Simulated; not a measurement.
# Pd2Cl4, a composed functional: a self-consistent calculation at fixed positions

Program: an electronic-structure code (development build), plane waves with its own PAW datasets. The cell is a known structure type with other elements put in, at an estimated volume. It was generated, and needn't be a real material.

## Input

Lengths are in Å, energies in eV and positions fractional. Keys for the starting density, mixing and convergence are left out.

```yaml
crystal:
  lattice:
    - [3.683695, 0.0, 0.0]
    - [0.0, 3.683695, 0.0]
    - [0.0, 0.0, 10.622981]
  atoms:
    - { symbol: Pd, position: [0.0, 0.0, 0.0] }
    - { symbol: Pd, position: [0.5, 0.5, 0.5] }
    - { symbol: Cl, position: [0.0, 0.5, 0.125] }
    - { symbol: Cl, position: [0.0, 0.5, 0.625] }
    - { symbol: Cl, position: [0.5, 0.0, 0.375] }
    - { symbol: Cl, position: [0.5, 0.0, 0.875] }
kpoints:
  mp_grid: { grid: [5, 5, 2], shift: [0.5, 0.5, 0.0] }
magnetization:
  spin_polarized: false
scf:
  occupations: { method: gaussian, width: 0.0974 }
  lower_state_search: "off"
hamiltonian:
  pseudopotentials: { kind: paw }
  xc: { exchange: rpbe, correlation: pbe }
basis:
  ecutwfc: 420
```

## Result

- Free energy: -18294.4448 eV per cell, -3049.0741 eV per atom (its zero depends on the PAW datasets)
- Energy extrapolated to zero smearing: -18294.4233 eV per cell
- Valence electrons: 64
- k-points at the start of the run: 12
- Spin: not polarised

Electrons near each atom are the smooth valence density's integral over a sphere (radii in Å: Pd 1.40, Cl 1.28). The spheres may overlap, only waves up to 11 Å⁻¹ are summed, and the values aren't ionic charges.

| Atom | Electrons |
|---|---|
| Pd 1 | 17.46 |
| Pd 2 | 17.46 |
| Cl 3 | 6.33 |
| Cl 4 | 6.33 |
| Cl 5 | 6.33 |
| Cl 6 | 6.33 |

Long-wave Fourier components of the smooth valence density, as its integral over the cell times exp(-iG·r), in electrons:

| h k l | d, Å | Re | Im |
|---|---|---|---|
| 0 0 2 | 5.311 | 30.7 | 0.00 |
| 0 1 1 | 3.480 | 25.5 | 0.00 |
| 0 1 -1 | 3.480 | 25.5 | 0.00 |
| 1 0 1 | 3.480 | 25.5 | 0.00 |
| 1 0 -1 | 3.480 | 25.5 | 0.00 |
| 0 1 2 | 3.027 | 0.00 | 14.1 |
| 0 1 -2 | 3.027 | 0.00 | -14.1 |
| 1 0 2 | 3.027 | 0.00 | -14.1 |
| 1 0 -2 | 3.027 | 0.00 | 14.1 |
| 0 0 4 | 2.656 | 9.52 | 0.00 |
| 1 1 0 | 2.605 | 9.51 | 0.00 |
| 1 -1 0 | 2.605 | 9.51 | 0.00 |
| 0 1 3 | 2.553 | 20.2 | 0.00 |
| 0 1 -3 | 2.553 | 20.2 | 0.00 |

This state isn't known to be the ground state.
